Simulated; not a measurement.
# Nb2Li2P2, a composed functional: a self-consistent calculation at fixed positions

Program: an electronic-structure code (development build), plane waves with its own PAW datasets. The cell is a known structure type with other elements put in, then strained and with its atoms displaced. It was generated, and needn't be a real material.

## Input

Lengths are in Å, energies in eV and positions fractional. Keys for the starting density, mixing and convergence are left out.

```yaml
crystal:
  lattice:
    - [3.938361, 0.025652, 0.013318]
    - [0.025652, 3.860207, 0.077799]
    - [0.02221, 0.129745, 6.453075]
  atoms:
    - { symbol: Nb, position: [0.991115, 0.029152, 0.01133] }
    - { symbol: Nb, position: [0.455, 0.475497, 0.024554] }
    - { symbol: Li, position: [0.466179, 0.941366, 0.647181] }
    - { symbol: Li, position: [0.954707, 0.470835, 0.351655] }
    - { symbol: P, position: [0.452582, 0.979365, 0.206603] }
    - { symbol: P, position: [0.004145, 0.490188, 0.804422] }
kpoints:
  mp_grid: { grid: [5, 5, 3], shift: [0.5, 0.5, 0.5] }
magnetization:
  spin_polarized: false
scf:
  occupations: { method: fermi_dirac }
  lower_state_search: "off"
hamiltonian:
  pseudopotentials: { kind: paw }
  xc: { exchange: { rpbe: 0.79, slater: 0.21 }, correlation: pbe }
basis:
  ecutwfc: 420
```

## Result

- Free energy: -10956.4004 eV per cell, -1826.0667 eV per atom (its zero depends on the PAW datasets)
- Energy extrapolated to zero smearing: -10956.3570 eV per cell
- Valence electrons: 42
- k-points at the start of the run: 38
- Spin: not polarised

Electrons near each atom are the smooth valence density's integral over a sphere (radii in Å: Nb 1.40, Li 1.40, P 1.39). The spheres may overlap, only waves up to 11 Å⁻¹ are summed, and the values aren't ionic charges.

| Atom | Electrons |
|---|---|
| Nb 1 | 12.23 |
| Nb 2 | 12.23 |
| Li 3 | 2.60 |
| Li 4 | 2.69 |
| P 5 | 5.50 |
| P 6 | 5.27 |

Long-wave Fourier components of the smooth valence density, as its integral over the cell times exp(-iG·r), in electrons:

| h k l | d, Å | Re | Im |
|---|---|---|---|
| 0 0 1 | 6.449 | 21.5 | -2.61 |
| 1 0 0 | 3.938 | 0.45 | -2.78 |
| 0 1 0 | 3.858 | -0.20 | -2.37 |
| 0 1 1 | 3.371 | -0.81 | -3.48 |
| 1 0 1 | 3.371 | 0.46 | -0.24 |
| 1 0 -1 | 3.351 | 0.68 | -3.78 |
| 0 1 -1 | 3.253 | 0.68 | -2.27 |
| 0 0 2 | 3.224 | 9.87 | -3.11 |
| 1 1 0 | 2.774 | 5.85 | -0.64 |
| 1 -1 0 | 2.738 | 5.62 | 2.25 |
| 1 1 1 | 2.580 | 11.7 | 1.31 |
| 1 -1 -1 | 2.542 | 12.6 | 3.16 |
| 0 1 2 | 2.525 | 0.72 | -5.55 |
| 1 1 -1 | 2.518 | 11.3 | 3.53 |

This state isn't known to be the ground state.
